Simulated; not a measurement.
# Ru2Pd2Si4, a composed functional: a self-consistent calculation at fixed positions

Program: an electronic-structure code (development build), plane waves with its own PAW datasets. The cell is a known structure type with other elements put in, at an estimated volume. It was generated, and needn't be a real material.

## Input

Lengths are in Å, energies in eV and positions fractional. Keys for the starting density, mixing and convergence are left out.

```yaml
crystal:
  lattice:
    - [3.93840319, 0.0, 0.0]
    - [1.9692016, -7.67749743, 0.0]
    - [0.0, 0.0, -3.89247923]
  atoms:
    - { symbol: Ru, position: [0.107, 0.786, 0.75] }
    - { symbol: Ru, position: [0.893, 0.214, 0.25] }
    - { symbol: Pd, position: [0.316, 0.368, 0.75] }
    - { symbol: Pd, position: [0.684, 0.632, 0.25] }
    - { symbol: Si, position: [0.749, 0.502, 0.75] }
    - { symbol: Si, position: [0.251, 0.498, 0.25] }
    - { symbol: Si, position: [0.457, 0.086, 0.75] }
    - { symbol: Si, position: [0.543, 0.914, 0.25] }
kpoints:
  mp_grid: { grid: [5, 3, 5], shift: [0.5, 0.5, 0.0] }
magnetization:
  spin_polarized: false
scf:
  occupations: { method: gaussian, width: 0.1899 }
  lower_state_search: "off"
hamiltonian:
  pseudopotentials: { kind: paw }
  xc: { exchange: pbe, correlation: none }
basis:
  ecutwfc: 420
```

## Result

- Free energy: -27918.4666 eV per cell, -3489.8083 eV per atom (its zero depends on the PAW datasets)
- Energy extrapolated to zero smearing: -27918.4148 eV per cell
- Valence electrons: 84
- k-points at the start of the run: 24
- Spin: not polarised

Electrons near each atom are the smooth valence density's integral over a sphere (radii in Å: Ru 1.40, Pd 1.40, Si 1.40). The spheres may overlap, only waves up to 11 Å⁻¹ are summed, and the values aren't ionic charges.

| Atom | Electrons |
|---|---|
| Ru 1 | 14.88 |
| Ru 2 | 14.88 |
| Pd 3 | 18.32 |
| Pd 4 | 18.32 |
| Si 5 | 4.56 |
| Si 6 | 4.56 |
| Si 7 | 3.74 |
| Si 8 | 3.74 |

Long-wave Fourier components of the smooth valence density, as its integral over the cell times exp(-iG·r), in electrons:

| h k l | d, Å | Re | Im |
|---|---|---|---|
| 0 1 0 | 7.678 | -16.8 | 0.00 |
| 0 2 0 | 3.839 | -18.0 | 0.00 |
| 1 0 0 | 3.815 | 3.71 | 0.00 |
| 1 1 0 | 3.815 | 3.71 | 0.00 |
| 0 1 1 | 3.472 | -0.76 | 0.00 |
| 0 1 -1 | 3.472 | 0.76 | 0.00 |
| 1 2 0 | 3.121 | 12.4 | 0.00 |
| 1 -1 0 | 3.121 | 12.4 | 0.00 |
| 0 2 1 | 2.733 | -27.6 | 0.00 |
| 0 2 -1 | 2.733 | 27.6 | 0.00 |
| 1 0 1 | 2.725 | 29.4 | 0.00 |
| 1 0 -1 | 2.725 | -29.4 | 0.00 |
| 1 1 1 | 2.725 | -29.4 | 0.00 |
| 1 1 -1 | 2.725 | 29.4 | 0.00 |

This state isn't known to be the ground state.
